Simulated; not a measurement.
# SrCuAg3Sb2, PBE: a self-consistent calculation at fixed positions

Program: an electronic-structure code (development build), plane waves with its own PAW datasets. The cell is a crystal's, with a point defect. It was generated, and needn't be a real material.

## Input

Lengths are in Å, energies in eV and positions fractional. Keys for the starting density, mixing and convergence are left out.

```yaml
crystal:
  lattice:
    - [4.586703, 0.002414, 0.000613]
    - [-2.291261, 3.924804, 0.008844]
    - [-0.000315, -2.598741, 7.972454]
  atoms:
    - { symbol: Sr, position: [0.008526, 0.006187, 0.002939] }
    - { symbol: Cu, position: [0.027284, 0.21566, 0.41104] }
    - { symbol: Ag, position: [0.87718, 0.785158, 0.589177] }
    - { symbol: Ag, position: [0.448272, 0.856, 0.248232] }
    - { symbol: Ag, position: [0.538474, 0.108226, 0.697885] }
    - { symbol: Sb, position: [0.233106, 0.562864, 0.756639] }
    - { symbol: Sb, position: [0.689576, 0.489306, 0.237973] }
kpoints:
  mp_grid: { grid: [5, 5, 3], shift: [0.0, 0.5, 0.5] }
magnetization:
  spin_polarized: false
scf:
  occupations: { method: fermi_dirac }
  lower_state_search: "off"
hamiltonian:
  pseudopotentials: { kind: paw }
  xc: pbe
basis:
  ecutwfc: 420
```

## Result

- Free energy: -45909.5153 eV per cell, -6558.5022 eV per atom (its zero depends on the PAW datasets)
- Energy extrapolated to zero smearing: -45909.4979 eV per cell
- Valence electrons: 116
- k-points at the start of the run: 38
- Spin: not polarised

Electrons near each atom are the smooth valence density's integral over a sphere (radii in Å: Sr 1.40, Cu 1.40, Ag 1.40, Sb 1.40). The spheres may overlap, only waves up to 11 Å⁻¹ are summed, and the values aren't ionic charges.

| Atom | Electrons |
|---|---|
| Sr 1 | 8.16 |
| Cu 2 | 18.44 |
| Ag 3 | 18.23 |
| Ag 4 | 18.40 |
| Ag 5 | 18.38 |
| Sb 6 | 13.41 |
| Sb 7 | 13.44 |

Long-wave Fourier components of the smooth valence density, as its integral over the cell times exp(-iG·r), in electrons:

| h k l | d, Å | Re | Im |
|---|---|---|---|
| 0 0 1 | 7.979 | -25.7 | -1.26 |
| 0 0 2 | 3.989 | -28.5 | -9.23 |
| 1 0 0 | 3.911 | 1.32 | 5.33 |
| 1 -1 0 | 3.907 | -3.08 | 7.76 |
| 0 1 -1 | 3.871 | -3.99 | 1.82 |
| 1 0 -1 | 3.759 | -17.6 | -9.94 |
| 1 -1 1 | 3.756 | 1.17 | -9.59 |
| 0 1 0 | 3.736 | 12.4 | 3.98 |
| 1 0 1 | 3.308 | -7.16 | -4.82 |
| 1 -1 -1 | 3.305 | -12.1 | 0.81 |
| 0 1 -2 | 3.276 | -10.4 | -2.10 |
| 1 0 -2 | 3.049 | 25.2 | -8.19 |
| 1 -1 2 | 3.047 | 9.54 | 2.36 |
| 0 1 1 | 3.043 | -5.26 | 6.12 |

This state isn't known to be the ground state.
